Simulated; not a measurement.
# TeRu, PBE with spin-orbit coupling: a self-consistent calculation at fixed positions

Program: an electronic-structure code (development build), plane waves with its own PAW datasets. The cell is a known structure type with other elements put in, at an estimated volume. It was generated, and needn't be a real material.

## Input

Lengths are in Å, energies in eV and positions fractional. Keys for the starting density, mixing and convergence are left out.

```yaml
crystal:
  lattice:
    - [0.0, 2.89219898, 2.89219898]
    - [2.89219898, 0.0, 2.89219898]
    - [2.89219898, 2.89219898, 0.0]
  atoms:
    - { symbol: Te, position: [0.0, 0.0, 0.0] }
    - { symbol: Ru, position: [0.25, 0.25, 0.25], spin: 2, spin_axis: [-0.50269, -0.34075, -0.79448] }
kpoints:
  mp_grid: { grid: [5, 5, 5], shift: [0.0, 0.0, 0.0] }
magnetization:
  noncollinear: true
  spin_orbit: true
scf:
  occupations: { method: gaussian, width: 0.0728 }
hamiltonian:
  pseudopotentials: { kind: paw_fr }
  xc: pbe
basis:
  ecutwfc: 420
```

## Result

- Free energy: -12862.1573 eV per cell, -6431.0787 eV per atom (its zero depends on the PAW datasets)
- Energy extrapolated to zero smearing: -12862.1548 eV per cell
- Valence electrons: 32
- k-points at the start of the run: 125
- Spin: spinor wavefunctions, with every site's spin moment under 0.01 μB

Electrons near each atom are the smooth valence density's integral over a sphere (radii in Å: Te 1.40, Ru 1.40). The spheres may overlap, only waves up to 11 Å⁻¹ are summed, and the values aren't ionic charges.

| Atom | Electrons |
|---|---|
| Te 1 | 14.42 |
| Ru 2 | 15.37 |

Long-wave Fourier components of the smooth valence density, as its integral over the cell times exp(-iG·r), in electrons:

| h k l | d, Å | Re | Im |
|---|---|---|---|
| 0 0 1 | 3.340 | 10.2 | -10.6 |
| 0 1 0 | 3.340 | 10.2 | -10.6 |
| 1 0 0 | 3.340 | 10.2 | -10.6 |
| 1 1 1 | 3.340 | 10.2 | 10.6 |
| 0 1 1 | 2.892 | -0.31 | 0.00 |
| 1 0 1 | 2.892 | -0.31 | 0.00 |
| 1 1 0 | 2.892 | -0.31 | 0.00 |
| 1 2 1 | 2.045 | 12.2 | 0.00 |
| 2 1 1 | 2.045 | 12.2 | 0.00 |
| 0 1 -1 | 2.045 | 12.2 | 0.00 |
| 1 0 -1 | 2.045 | 12.2 | 0.00 |
| 1 1 2 | 2.045 | 12.2 | 0.00 |
| 1 -1 0 | 2.045 | 12.2 | 0.00 |
| 0 1 2 | 1.744 | 4.86 | 4.46 |

This state isn't known to be the ground state.
